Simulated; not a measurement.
# Rb2Cl6V2, PBE: a self-consistent calculation at fixed positions

Program: an electronic-structure code (development build), plane waves with its own PAW datasets. The cell is strained, with displaced atoms. It was generated, and needn't be a real material.

## Input

Lengths are in Å, energies in eV and positions fractional. Keys for the starting density, mixing and convergence are left out.

```yaml
crystal:
  lattice:
    - [7.149588, -0.062141, 0.001909]
    - [-3.62861, 6.220478, 0.072183]
    - [0.001621, 0.071684, 6.117222]
  atoms:
    - { symbol: Rb, position: [0.299123, 0.678602, 0.760269] }
    - { symbol: Rb, position: [0.660616, 0.335456, 0.229023] }
    - { symbol: Cl, position: [0.162721, 0.320211, 0.290673] }
    - { symbol: Cl, position: [0.81336, 0.153871, 0.731903] }
    - { symbol: Cl, position: [0.643362, 0.826176, 0.205553] }
    - { symbol: Cl, position: [0.841729, 0.64783, 0.774455] }
    - { symbol: Cl, position: [0.193469, 0.868746, 0.275499] }
    - { symbol: Cl, position: [0.309678, 0.143764, 0.772369] }
    - { symbol: V, position: [0.039307, 0.039358, 0.004981] }
    - { symbol: V, position: [0.010565, 0.957464, 0.550464] }
kpoints:
  mp_grid: { grid: [3, 3, 3], shift: [0.5, 0.5, 0.5] }
magnetization:
  spin_polarized: false
scf:
  occupations: { method: fermi_dirac }
  lower_state_search: "off"
hamiltonian:
  pseudopotentials: { kind: paw }
  xc: pbe
basis:
  ecutwfc: 420
```

## Result

- Free energy: -18848.1899 eV per cell, -1884.8190 eV per atom (its zero depends on the PAW datasets)
- Energy extrapolated to zero smearing: -18847.9443 eV per cell
- Valence electrons: 86
- k-points at the start of the run: 14
- Spin: not polarised

Electrons near each atom are the smooth valence density's integral over a sphere (radii in Å: Rb 1.40, Cl 1.28, V 1.40). The spheres may overlap, only waves up to 11 Å⁻¹ are summed, and the values aren't ionic charges.

| Atom | Electrons |
|---|---|
| Rb 1 | 7.45 |
| Rb 2 | 7.44 |
| Cl 3 | 6.21 |
| Cl 4 | 6.18 |
| Cl 5 | 6.18 |
| Cl 6 | 6.25 |
| Cl 7 | 6.24 |
| Cl 8 | 6.38 |
| V 9 | 12.00 |
| V 10 | 12.03 |

Long-wave Fourier components of the smooth valence density, as its integral over the cell times exp(-iG·r), in electrons:

| h k l | d, Å | Re | Im |
|---|---|---|---|
| 1 -1 0 | 6.237 | 18.6 | -5.67 |
| 0 1 0 | 6.187 | 23.1 | 0.02 |
| 1 0 0 | 6.144 | 21.3 | -5.26 |
| 0 0 1 | 6.116 | 2.23 | 3.53 |
| 0 1 1 | 4.402 | -3.36 | -0.31 |
| 1 -1 -1 | 4.391 | 0.92 | 1.74 |
| 1 0 1 | 4.362 | -0.77 | 6.86 |
| 1 -1 1 | 4.343 | 2.33 | 1.99 |
| 1 0 -1 | 4.308 | -3.67 | -5.01 |
| 0 1 -1 | 4.299 | 3.87 | -5.61 |
| 1 -2 0 | 3.600 | 18.1 | -0.39 |
| 2 -1 0 | 3.574 | 18.3 | -6.24 |
| 1 1 0 | 3.546 | 18.4 | -5.38 |
| 1 -2 -1 | 3.130 | 6.06 | 5.30 |

This state isn't known to be the ground state.
